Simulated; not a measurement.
# TaS2La, r2SCAN: a self-consistent calculation at fixed positions

Program: an electronic-structure code (development build), plane waves with its own PAW datasets. The cell is a known structure type with other elements put in, then strained and with its atoms displaced. It was generated, and needn't be a real material.

## Input

Lengths are in Å, energies in eV and positions fractional. Keys for the starting density, mixing and convergence are left out.

```yaml
crystal:
  lattice:
    - [1.776486, 3.055699, 0.007608]
    - [-1.773603, 3.054035, 0.000834]
    - [0.013226, -2.026368, 7.400143]
  atoms:
    - { symbol: Ta, position: [0.984508, 0.062777, 0.039204] }
    - { symbol: S, position: [0.657333, 0.515077, 0.819361] }
    - { symbol: La, position: [0.783277, 0.790832, 0.46896] }
    - { symbol: S, position: [0.337227, 0.39159, 0.211223] }
kpoints:
  mp_grid: { grid: [6, 6, 3], shift: [0.0, 0.5, 0.5] }
magnetization:
  spin_polarized: false
scf:
  occupations: { method: fermi_dirac, width: 0.0542 }
  lower_state_search: "off"
hamiltonian:
  pseudopotentials: { kind: paw }
  xc: r2scan
basis:
  ecutwfc: 500
```

## Result

- Free energy: -18024.3190 eV per cell, -4506.0797 eV per atom (its zero depends on the PAW datasets)
- Energy extrapolated to zero smearing: -18024.3012 eV per cell
- Valence electrons: 36
- k-points at the start of the run: 54
- Spin: not polarised

Electrons near each atom are the smooth valence density's integral over a sphere (radii in Å: Ta 1.40, S 1.32, La 1.40). The spheres may overlap, only waves up to 11 Å⁻¹ are summed, and the values aren't ionic charges.

| Atom | Electrons |
|---|---|
| Ta 1 | 11.51 |
| S 2 | 5.52 |
| La 3 | 8.39 |
| S 4 | 5.97 |

Long-wave Fourier components of the smooth valence density, as its integral over the cell times exp(-iG·r), in electrons:

| h k l | d, Å | Re | Im |
|---|---|---|---|
| 0 0 1 | 7.403 | 5.65 | -4.87 |
| 0 0 2 | 3.701 | 6.74 | -0.59 |
| 1 0 0 | 3.044 | 4.62 | 4.57 |
| 0 1 0 | 3.039 | 2.35 | -0.25 |
| 1 1 -1 | 3.025 | 5.53 | -4.71 |
| 0 1 -1 | 2.959 | 4.93 | -4.37 |
| 1 0 -1 | 2.956 | 7.73 | -0.97 |
| 1 1 0 | 2.947 | 3.52 | 0.03 |
| 1 0 1 | 2.692 | 1.44 | -3.79 |
| 0 1 1 | 2.683 | 1.60 | -7.26 |
| 1 1 -2 | 2.673 | 0.70 | 1.92 |
| 0 1 -2 | 2.527 | 10.0 | 4.39 |
| 1 0 -2 | 2.520 | 9.26 | 5.98 |
| 1 1 1 | 2.520 | 10.6 | -2.76 |

This state isn't known to be the ground state.
